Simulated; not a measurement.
# K2Te2Mn2O7, a composed functional: a self-consistent calculation at fixed positions

Program: an electronic-structure code (development build), plane waves with its own PAW datasets. The cell is a known structure type with other elements put in, at an estimated volume. It was generated, and needn't be a real material.

## Input

Lengths are in Å, energies in eV and positions fractional. Keys for the starting density, mixing and convergence are left out.

```yaml
crystal:
  lattice:
    - [5.67649952, 0.0, 0.0]
    - [-2.83824926, 4.91599447, 0.0]
    - [0.0, 0.0, 8.10784472]
  atoms:
    - { symbol: K, position: [0.33333, 0.66667, 0.58969] }
    - { symbol: K, position: [0.66667, 0.33333, 0.41031] }
    - { symbol: Te, position: [0.33333, 0.66667, 0.15516] }
    - { symbol: Te, position: [0.66667, 0.33333, 0.84484] }
    - { symbol: Mn, position: [0.0, 0.0, 0.21158] }
    - { symbol: Mn, position: [0.0, 0.0, 0.78842] }
    - { symbol: O, position: [0.16874, 0.83126, 0.2895] }
    - { symbol: O, position: [0.16874, 0.33748, 0.2895] }
    - { symbol: O, position: [0.66252, 0.83126, 0.2895] }
    - { symbol: O, position: [0.83126, 0.16874, 0.7105] }
    - { symbol: O, position: [0.33748, 0.16874, 0.7105] }
    - { symbol: O, position: [0.83126, 0.66252, 0.7105] }
    - { symbol: O, position: [0.0, 0.0, 0.0] }
kpoints:
  mp_grid: { grid: [4, 4, 3], shift: [0.0, 0.0, 0.0] }
magnetization:
  spin_polarized: false
scf:
  occupations: { method: fermi_dirac }
  lower_state_search: "off"
hamiltonian:
  pseudopotentials: { kind: paw }
  xc: { exchange: { pbe: 0.22, slater: 0.78 }, correlation: pbesol }
basis:
  ecutwfc: 420
```

## Result

- Free energy: -28176.8944 eV per cell, -2167.4534 eV per atom (its zero depends on the PAW datasets)
- Energy extrapolated to zero smearing: -28176.6779 eV per cell
- Valence electrons: 122
- k-points at the start of the run: 9
- Spin: not polarised

Electrons near each atom are the smooth valence density's integral over a sphere (radii in Å: K 1.40, Te 1.40, Mn 1.40, O 0.95). The spheres may overlap, only waves up to 11 Å⁻¹ are summed, and the values aren't ionic charges.

| Atom | Electrons |
|---|---|
| K 1 | 7.82 |
| K 2 | 7.82 |
| Te 3 | 14.53 |
| Te 4 | 14.53 |
| Mn 5 | 16.55 |
| Mn 6 | 16.55 |
| O 7 | 5.70 |
| O 8 | 5.70 |
| O 9 | 5.70 |
| O 10 | 5.70 |
| O 11 | 5.70 |
| O 12 | 5.70 |
| O 13 | 5.72 |

Long-wave Fourier components of the smooth valence density, as its integral over the cell times exp(-iG·r), in electrons:

| h k l | d, Å | Re | Im |
|---|---|---|---|
| 0 0 1 | 8.108 | 6.67 | 0.00 |
| 1 -1 0 | 4.916 | 16.4 | 0.00 |
| 0 1 0 | 4.916 | 16.4 | 0.00 |
| 1 0 0 | 4.916 | 16.4 | 0.00 |
| 1 -1 1 | 4.204 | 28.4 | 0.00 |
| 1 -1 -1 | 4.204 | -11.1 | 0.00 |
| 0 1 1 | 4.204 | 28.4 | 0.00 |
| 0 1 -1 | 4.204 | -11.1 | 0.00 |
| 1 0 1 | 4.204 | -11.1 | 0.00 |
| 1 0 -1 | 4.204 | 28.4 | 0.00 |
| 0 0 2 | 4.054 | -45.8 | 0.00 |
| 0 1 2 | 3.128 | 3.18 | 0.00 |
| 0 1 -2 | 3.128 | -36.3 | 0.00 |
| 1 0 2 | 3.128 | -36.3 | 0.00 |

This state isn't known to be the ground state.
